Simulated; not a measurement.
# NiFe3N, a composed functional: a self-consistent calculation at fixed positions

Program: an electronic-structure code (development build), plane waves with its own PAW datasets. The cell is a known structure type with other elements put in, then strained and with its atoms displaced. It was generated, and needn't be a real material.

## Input

Lengths are in Å, energies in eV and positions fractional. Keys for the starting density, mixing and convergence are left out.

```yaml
crystal:
  lattice:
    - [3.677429, -0.008906, -0.009292]
    - [-0.008906, 3.776634, -0.002521]
    - [-0.009292, -0.002521, 3.707358]
  atoms:
    - { symbol: Ni, position: [0.995362, 0.00124, 0.010218] }
    - { symbol: Fe, position: [0.009765, 0.494808, 0.498344] }
    - { symbol: Fe, position: [0.498093, 0.999373, 0.510842] }
    - { symbol: Fe, position: [0.494858, 0.50642, 0.003656] }
    - { symbol: "N", position: [0.508429, 0.496825, 0.490864] }
kpoints:
  mp_grid: { grid: [5, 5, 5], shift: [0.5, 0.0, 0.5] }
magnetization:
  spin_polarized: false
scf:
  occupations: { method: fermi_dirac }
  lower_state_search: "off"
hamiltonian:
  pseudopotentials: { kind: paw }
  xc: { exchange: r2scan, correlation: pbesol }
basis:
  ecutwfc: 500
```

## Result

- Free energy: -19703.0705 eV per cell, -3940.6141 eV per atom (its zero depends on the PAW datasets)
- Energy extrapolated to zero smearing: -19702.9140 eV per cell
- Valence electrons: 71
- k-points at the start of the run: 63
- Spin: not polarised

Electrons near each atom are the smooth valence density's integral over a sphere (radii in Å: Ni 1.38, Fe 1.40, N 1.02). The spheres may overlap, only waves up to 11 Å⁻¹ are summed, and the values aren't ionic charges.

| Atom | Electrons |
|---|---|
| Ni 1 | 17.69 |
| Fe 2 | 16.58 |
| Fe 3 | 16.38 |
| Fe 4 | 16.52 |
| N 5 | 5.42 |

Long-wave Fourier components of the smooth valence density, as the integral over the cell of the density times exp(-iG·r), in electrons:

| h k l | d, Å | Re | Im |
|---|---|---|---|
| 0 1 0 | 3.777 | -1.60 | -0.04 |
| 0 0 1 | 3.707 | -1.57 | -0.74 |
| 1 0 0 | 3.677 | -1.57 | -0.72 |
| 0 1 -1 | 2.647 | 5.12 | 0.26 |
| 0 1 1 | 2.644 | 5.11 | 1.14 |
| 1 -1 0 | 2.641 | 5.12 | 1.93 |
| 1 1 0 | 2.628 | 5.10 | 0.23 |
| 1 0 -1 | 2.617 | 5.02 | 1.87 |
| 1 0 1 | 2.604 | 5.06 | -0.57 |
| 1 -1 -1 | 2.154 | 35.6 | 2.05 |
| 1 1 -1 | 2.149 | 35.6 | 1.70 |
| 1 -1 1 | 2.148 | 35.6 | -1.12 |
| 1 1 1 | 2.140 | 35.5 | -1.45 |
| 0 2 0 | 1.888 | 35.6 | -0.14 |

This state isn't known to be the ground state. Spin polarisation was switched off, and a magnetic state may lie much lower.
